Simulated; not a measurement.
# La2O2Se, a composed functional: a self-consistent calculation at fixed positions

Program: an electronic-structure code (development build), plane waves with its own PAW datasets. The cell matches entry 2310832 of the Crystallography Open Database, at 1.019 times its volume per atom.

## Input

Lengths are in Å, energies in eV and positions fractional. Keys for the starting density, mixing and convergence are left out.

```yaml
crystal:
  lattice:
    - [2.047983, 3.547207, 0.0]
    - [-2.047983, 3.547207, 0.0]
    - [0.0, 0.0, 7.169449]
  atoms:
    - { symbol: La, position: [0.3333, 0.3334, 0.29] }
    - { symbol: La, position: [0.6667, 0.6666, 0.71] }
    - { symbol: O, position: [0.3333, 0.3334, 0.62] }
    - { symbol: O, position: [0.6667, 0.6666, 0.38] }
    - { symbol: Se, position: [0.0, 0.0, 0.0] }
kpoints:
  mp_grid: { grid: [5, 5, 3], shift: [0.0, 0.0, 0.5] }
magnetization:
  spin_polarized: false
scf:
  occupations: { method: fermi_dirac }
  lower_state_search: "off"
hamiltonian:
  pseudopotentials: { kind: paw }
  xc: { exchange: { rpbe: 0.69, slater: 0.31 }, correlation: pbesol }
basis:
  ecutwfc: 420
```

## Result

- Free energy: -18966.3393 eV per cell, -3793.2679 eV per atom (its zero depends on the PAW datasets)
- Energy extrapolated to zero smearing: -18966.3393 eV per cell
- Valence electrons: 50
- k-points at the start of the run: 24
- Spin: not polarised

Electrons near each atom are the smooth valence density's integral over a sphere (radii in Å: La 1.40, O 0.95, Se 1.40). The spheres may overlap, only waves up to 11 Å⁻¹ are summed, and the values aren't ionic charges.

| Atom | Electrons |
|---|---|
| La 1 | 8.25 |
| La 2 | 8.25 |
| O 3 | 5.66 |
| O 4 | 5.66 |
| Se 5 | 15.12 |

Long-wave Fourier components of the smooth valence density, as its integral over the cell times exp(-iG·r), in electrons:

| h k l | d, Å | Re | Im |
|---|---|---|---|
| 0 0 1 | 7.169 | 2.10 | 0.00 |
| 0 0 2 | 3.585 | 3.64 | 0.00 |
| 0 1 0 | 3.547 | 1.82 | 0.00 |
| 1 0 0 | 3.547 | 1.83 | 0.00 |
| 1 1 0 | 3.547 | 1.83 | 0.00 |
| 0 1 1 | 3.179 | 14.2 | 0.00 |
| 0 1 -1 | 3.179 | 17.8 | 0.00 |
| 1 0 1 | 3.179 | 14.2 | 0.00 |
| 1 0 -1 | 3.179 | 17.8 | 0.00 |
| 1 1 1 | 3.179 | 17.8 | 0.00 |
| 1 1 -1 | 3.179 | 14.2 | 0.00 |
| 0 1 2 | 2.521 | 7.43 | 0.00 |
| 0 1 -2 | 2.521 | 16.3 | 0.00 |
| 1 0 2 | 2.521 | 7.42 | 0.00 |

This state isn't known to be the ground state.
